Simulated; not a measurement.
# O9P3AgNi, a composed functional: a self-consistent calculation at fixed positions

Program: an electronic-structure code (development build), plane waves with its own PAW datasets. The cell is a slab in vacuum. It was generated, and needn't be a real material.

## Input

Lengths are in Å, energies in eV and positions fractional. Keys for the starting density, mixing and convergence are left out.

```yaml
crystal:
  lattice:
    - [6.365161, 0.0, 0.0]
    - [-1.670389, -5.680051, 0.0]
    - [0.0, 0.0, 17.511075]
  atoms:
    - { symbol: O, position: [0.62884, 0.365093, 0.200353] }
    - { symbol: O, position: [0.406561, 0.677489, 0.17192] }
    - { symbol: O, position: [0.79103, 0.740154, 0.100729] }
    - { symbol: P, position: [0.800767, 0.244686, 0.173003] }
    - { symbol: P, position: [0.156529, 0.547354, 0.211746] }
    - { symbol: P, position: [0.821963, 0.966645, 0.052155] }
    - { symbol: O, position: [0.702707, 0.131317, 0.088037] }
    - { symbol: O, position: [0.056494, 0.3578, 0.170311] }
    - { symbol: O, position: [0.203812, 0.436528, 0.283942] }
    - { symbol: Ag, position: [0.408944, 0.399013, 0.0452] }
    - { symbol: O, position: [0.768569, 0.001872, 0.225859] }
    - { symbol: O, position: [0.024257, 0.71159, 0.239546] }
    - { symbol: O, position: [0.065779, 0.088081, 0.015854] }
    - { symbol: Ni, position: [0.722537, 0.679216, 0.199962] }
kpoints:
  mp_grid: { grid: [3, 3, 1], shift: [0.5, 0.5, 0.0] }
magnetization:
  spin_polarized: false
scf:
  occupations: { method: gaussian, width: 0.0116 }
  lower_state_search: "off"
hamiltonian:
  pseudopotentials: { kind: paw }
  xc: { exchange: r2scan, correlation: pbesol }
basis:
  ecutwfc: 500
```

## Result

- Free energy: -20867.4969 eV per cell, -1490.5355 eV per atom (its zero depends on the PAW datasets)
- Energy extrapolated to zero smearing: -20867.4969 eV per cell
- Valence electrons: 106
- k-points at the start of the run: 5
- Spin: not polarised

Electrons near each atom are the smooth valence density's integral over a sphere (radii in Å: O 0.95, P 1.39, Ag 1.40, Ni 1.38). The spheres may overlap, only waves up to 11 Å⁻¹ are summed, and the values aren't ionic charges.

| Atom | Electrons |
|---|---|
| O 1 | 5.91 |
| O 2 | 5.72 |
| O 3 | 5.90 |
| P 4 | 8.26 |
| P 5 | 10.53 |
| P 6 | 7.73 |
| O 7 | 6.04 |
| O 8 | 6.34 |
| O 9 | 5.88 |
| Ag 10 | 17.68 |
| O 11 | 5.75 |
| O 12 | 5.85 |
| O 13 | 5.69 |
| Ni 14 | 18.43 |

Long-wave Fourier components of the smooth valence density, as its integral over the cell times exp(-iG·r), in electrons:

| h k l | d, Å | Re | Im |
|---|---|---|---|
| 0 0 1 | 17.511 | 54.5 | -73.7 |
| 0 0 2 | 8.755 | -19.4 | -52.6 |
| 1 0 0 | 6.107 | -2.77 | 17.2 |
| 0 0 3 | 5.837 | -18.4 | 3.93 |
| 1 0 1 | 5.766 | 10.3 | 5.88 |
| 1 0 -1 | 5.766 | -25.8 | 9.13 |
| 0 1 0 | 5.680 | -22.3 | 1.52 |
| 0 1 1 | 5.403 | 3.40 | 12.1 |
| 0 1 -1 | 5.403 | -16.9 | -26.8 |
| 1 0 2 | 5.009 | 8.58 | -7.93 |
| 1 0 -2 | 5.009 | -28.5 | -22.5 |
| 1 -1 0 | 4.906 | 29.9 | 12.6 |
| 0 1 2 | 4.765 | 14.9 | -11.4 |
| 0 1 -2 | 4.765 | 9.64 | -31.0 |

This state isn't known to be the ground state.
